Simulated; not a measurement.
# Er8Al2Si6, r2SCAN: a self-consistent calculation at fixed positions

Program: an electronic-structure code (development build), plane waves with its own PAW datasets. The cell is a known structure type with other elements put in, at an estimated volume. It was generated, and needn't be a real material.

## Input

Lengths are in Å, energies in eV and positions fractional. Keys for the starting density, mixing and convergence are left out.

```yaml
crystal:
  lattice:
    - [1.795616, 3.110098, 0.0]
    - [-1.795616, 3.110098, 0.0]
    - [0.0, 0.0, 27.821292]
  atoms:
    - { symbol: Er, position: [0.3333, 0.3334, 0.0548] }
    - { symbol: Er, position: [0.6666, 0.6667, 0.5548] }
    - { symbol: Er, position: [0.3333, 0.3334, 0.4452] }
    - { symbol: Er, position: [0.6667, 0.6667, 0.9452] }
    - { symbol: Er, position: [0.0, 0.0, 0.15801] }
    - { symbol: Er, position: [0.0, 0.0, 0.65801] }
    - { symbol: Er, position: [0.0, 0.0, 0.34199] }
    - { symbol: Er, position: [0.0, 0.0, 0.84199] }
    - { symbol: Al, position: [0.3333, 0.3334, 0.25] }
    - { symbol: Al, position: [0.6666, 0.6667, 0.75] }
    - { symbol: Si, position: [0.6667, 0.6666, 0.1079] }
    - { symbol: Si, position: [0.3334, 0.3333, 0.6079] }
    - { symbol: Si, position: [0.6667, 0.6666, 0.3921] }
    - { symbol: Si, position: [0.3333, 0.3333, 0.8921] }
    - { symbol: Si, position: [0.0, 0.0, 0.0] }
    - { symbol: Si, position: [0.0, 0.0, 0.5] }
kpoints:
  mp_grid: { grid: [6, 6, 1], shift: [0.0, 0.0, 0.5] }
magnetization:
  spin_polarized: false
scf:
  occupations: { method: fermi_dirac, width: 0.1275 }
  lower_state_search: standard
hamiltonian:
  pseudopotentials: { kind: paw }
  xc: r2scan
basis:
  ecutwfc: 500
```

## Result

- Free energy: -101682.2969 eV per cell, -6355.1436 eV per atom (its zero depends on the PAW datasets)
- Energy extrapolated to zero smearing: -101680.3877 eV per cell
- Valence electrons: 206
- k-points at the start of the run: 20
- Spin: not polarised

Electrons near each atom are the smooth valence density's integral over a sphere (radii in Å: Er 1.40, Al 1.40, Si 1.40). The spheres may overlap, only waves up to 11 Å⁻¹ are summed, and the values aren't ionic charges.

| Atom | Electrons |
|---|---|
| Er 1 | 20.52 |
| Er 2 | 20.52 |
| Er 3 | 20.52 |
| Er 4 | 20.52 |
| Er 5 | 20.29 |
| Er 6 | 20.29 |
| Er 7 | 20.29 |
| Er 8 | 20.29 |
| Al 9 | 1.75 |
| Al 10 | 1.75 |
| Si 11 | 3.99 |
| Si 12 | 3.99 |
| Si 13 | 3.99 |
| Si 14 | 3.99 |
| Si 15 | 3.77 |
| Si 16 | 3.77 |

Long-wave Fourier components of the smooth valence density, as its integral over the cell times exp(-iG·r), in electrons:

| h k l | d, Å | Re | Im |
|---|---|---|---|
| 0 0 2 | 13.911 | 37.0 | 0.00 |
| 0 0 4 | 6.955 | -39.7 | 0.00 |
| 0 0 6 | 4.637 | 29.8 | 0.00 |
| 0 0 8 | 3.478 | -54.9 | 0.00 |
| 0 1 0 | 3.110 | 29.0 | 0.01 |
| 1 0 0 | 3.110 | 29.0 | 0.00 |
| 1 1 0 | 3.110 | 29.0 | 0.00 |
| 0 1 1 | 3.091 | -15.4 | 0.01 |
| 0 1 -1 | 3.091 | 15.4 | -0.01 |
| 1 0 1 | 3.091 | -15.4 | 0.00 |
| 1 0 -1 | 3.091 | 15.4 | 0.01 |
| 1 1 1 | 3.091 | 15.4 | 0.00 |
| 1 1 -1 | 3.091 | -15.5 | 0.01 |
| 0 1 2 | 3.035 | -43.7 | 0.01 |

This state isn't known to be the ground state.
